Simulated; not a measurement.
# Be4Co4, r2SCAN: a self-consistent calculation at fixed positions

Program: an electronic-structure code (development build), plane waves with its own PAW datasets. The cell is disordered. It was generated, and needn't be a real material.

## Input

Lengths are in Å, energies in eV and positions fractional. Keys for the starting density, mixing and convergence are left out.

```yaml
crystal:
  lattice:
    - [4.369711, 0.02329, 0.368087]
    - [0.73966, 4.137916, 0.449362]
    - [-0.269305, 0.581586, 3.962934]
  atoms:
    - { symbol: Be, position: [0.996526, 0.904246, 0.863891] }
    - { symbol: Be, position: [0.395233, 0.247953, 0.293406] }
    - { symbol: Be, position: [0.384503, 0.706744, 0.087063] }
    - { symbol: Be, position: [0.810216, 0.619614, 0.212483] }
    - { symbol: Co, position: [0.60111, 0.262178, 0.823016] }
    - { symbol: Co, position: [0.607916, 0.805011, 0.619766] }
    - { symbol: Co, position: [0.926169, 0.106885, 0.291089] }
    - { symbol: Co, position: [0.168499, 0.588601, 0.554729] }
kpoints:
  mp_grid: { grid: [4, 5, 5], shift: [0.0, 0.5, 0.5] }
magnetization:
  spin_polarized: false
scf:
  occupations: { method: fermi_dirac }
  lower_state_search: "off"
hamiltonian:
  pseudopotentials: { kind: paw }
  xc: r2scan
basis:
  ecutwfc: 500
```

## Result

- Free energy: -20894.8019 eV per cell, -2611.8502 eV per atom (its zero depends on the PAW datasets)
- Energy extrapolated to zero smearing: -20894.6577 eV per cell
- Valence electrons: 76
- k-points at the start of the run: 51
- Spin: not polarised

Electrons near each atom are the smooth valence density's integral over a sphere (radii in Å: Be 1.31, Co 1.39). The spheres may overlap, only waves up to 11 Å⁻¹ are summed, and the values aren't ionic charges.

| Atom | Electrons |
|---|---|
| Be 1 | 2.98 |
| Be 2 | 2.80 |
| Be 3 | 2.80 |
| Be 4 | 2.87 |
| Co 5 | 17.36 |
| Co 6 | 17.57 |
| Co 7 | 17.37 |
| Co 8 | 17.40 |

Long-wave Fourier components of the smooth valence density, as its integral over the cell times exp(-iG·r), in electrons:

| h k l | d, Å | Re | Im |
|---|---|---|---|
| 1 0 0 | 4.305 | -3.09 | 11.2 |
| 0 1 0 | 4.034 | 2.64 | -0.80 |
| 0 0 1 | 3.900 | -19.5 | 11.7 |
| 1 1 0 | 3.270 | 11.0 | 13.9 |
| 0 1 1 | 3.208 | -2.81 | -28.4 |
| 1 0 -1 | 2.933 | -2.80 | 29.8 |
| 1 0 1 | 2.850 | -8.65 | -17.0 |
| 1 1 1 | 2.745 | -2.39 | -12.7 |
| 1 -1 0 | 2.699 | -7.20 | 17.1 |
| 0 1 -1 | 2.522 | 9.81 | -6.74 |
| 1 -1 -1 | 2.429 | -6.19 | -8.69 |
| 1 1 -1 | 2.320 | 16.3 | 7.68 |
| 2 0 0 | 2.152 | 6.02 | -19.7 |
| 2 1 0 | 2.069 | 18.5 | 3.37 |

This state isn't known to be the ground state.
